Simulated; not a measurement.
# Fe4Si2O8, r2SCAN: a self-consistent calculation at fixed positions

Program: an electronic-structure code (development build), plane waves with its own PAW datasets. The cell matches entry 9005823 of the Crystallography Open Database, at 1.004 times its volume per atom.

## Input

Lengths are in Å, energies in eV and positions fractional. Keys for the starting density, mixing and convergence are left out.

```yaml
crystal:
  lattice:
    - [0.0, 4.1317411, 4.1317411]
    - [4.1317411, 0.0, 4.1317411]
    - [4.1317411, 4.1317411, 0.0]
  atoms:
    - { symbol: Fe, position: [0.625, 0.625, 0.625] }
    - { symbol: Fe, position: [0.125, 0.625, 0.625] }
    - { symbol: Fe, position: [0.625, 0.625, 0.125] }
    - { symbol: Fe, position: [0.625, 0.125, 0.625] }
    - { symbol: Si, position: [0.0, 0.0, 0.0] }
    - { symbol: Si, position: [0.25, 0.25, 0.25] }
    - { symbol: O, position: [0.3658, 0.3658, 0.3658] }
    - { symbol: O, position: [0.3474, 0.8842, 0.8842] }
    - { symbol: O, position: [0.3658, 0.3658, 0.9026] }
    - { symbol: O, position: [0.8842, 0.3474, 0.8842] }
    - { symbol: O, position: [0.9026, 0.3658, 0.3658] }
    - { symbol: O, position: [0.8842, 0.8842, 0.8842] }
    - { symbol: O, position: [0.3658, 0.9026, 0.3658] }
    - { symbol: O, position: [0.8842, 0.8842, 0.3474] }
kpoints:
  mp_grid: { grid: [4, 4, 4], shift: [0.0, 0.0, 0.0] }
magnetization:
  spin_polarized: false
scf:
  occupations: { method: fermi_dirac, width: 0.0241 }
  lower_state_search: "off"
hamiltonian:
  pseudopotentials: { kind: paw }
  xc: r2scan
basis:
  ecutwfc: 500
```

## Result

- Free energy: -23771.1582 eV per cell, -1697.9399 eV per atom (its zero depends on the PAW datasets)
- Energy extrapolated to zero smearing: -23771.1582 eV per cell
- Valence electrons: 120
- k-points at the start of the run: 8
- Spin: not polarised

Electrons near each atom are the smooth valence density's integral over a sphere (radii in Å: Fe 1.40, Si 1.40, O 0.95). The spheres may overlap, only waves up to 11 Å⁻¹ are summed, and the values aren't ionic charges.

| Atom | Electrons |
|---|---|
| Fe 1 | 15.52 |
| Fe 2 | 15.52 |
| Fe 3 | 15.52 |
| Fe 4 | 15.52 |
| Si 5 | 6.67 |
| Si 6 | 6.67 |
| O 7 | 5.83 |
| O 8 | 5.83 |
| O 9 | 5.83 |
| O 10 | 5.83 |
| O 11 | 5.83 |
| O 12 | 5.83 |
| O 13 | 5.83 |
| O 14 | 5.83 |

Long-wave Fourier components of the smooth valence density, as its integral over the cell times exp(-iG·r), in electrons:

| h k l | d, Å | Re | Im |
|---|---|---|---|
| 0 0 1 | 4.771 | -14.5 | 14.5 |
| 0 1 0 | 4.771 | -14.5 | 14.5 |
| 1 0 0 | 4.771 | -14.5 | 14.5 |
| 1 1 1 | 4.771 | -14.5 | -14.5 |
| 1 2 1 | 2.922 | 2.07 | 0.00 |
| 2 1 1 | 2.922 | 2.07 | 0.00 |
| 0 1 -1 | 2.922 | 2.07 | 0.00 |
| 1 0 -1 | 2.922 | 2.07 | 0.00 |
| 1 1 2 | 2.922 | 2.07 | 0.00 |
| 1 -1 0 | 2.922 | 2.07 | 0.00 |
| 1 2 2 | 2.491 | 15.5 | -15.5 |
| 2 1 2 | 2.491 | 15.5 | -15.5 |
| 0 1 2 | 2.491 | 15.5 | 15.5 |
| 0 2 1 | 2.491 | 15.5 | 15.5 |

This state isn't known to be the ground state.
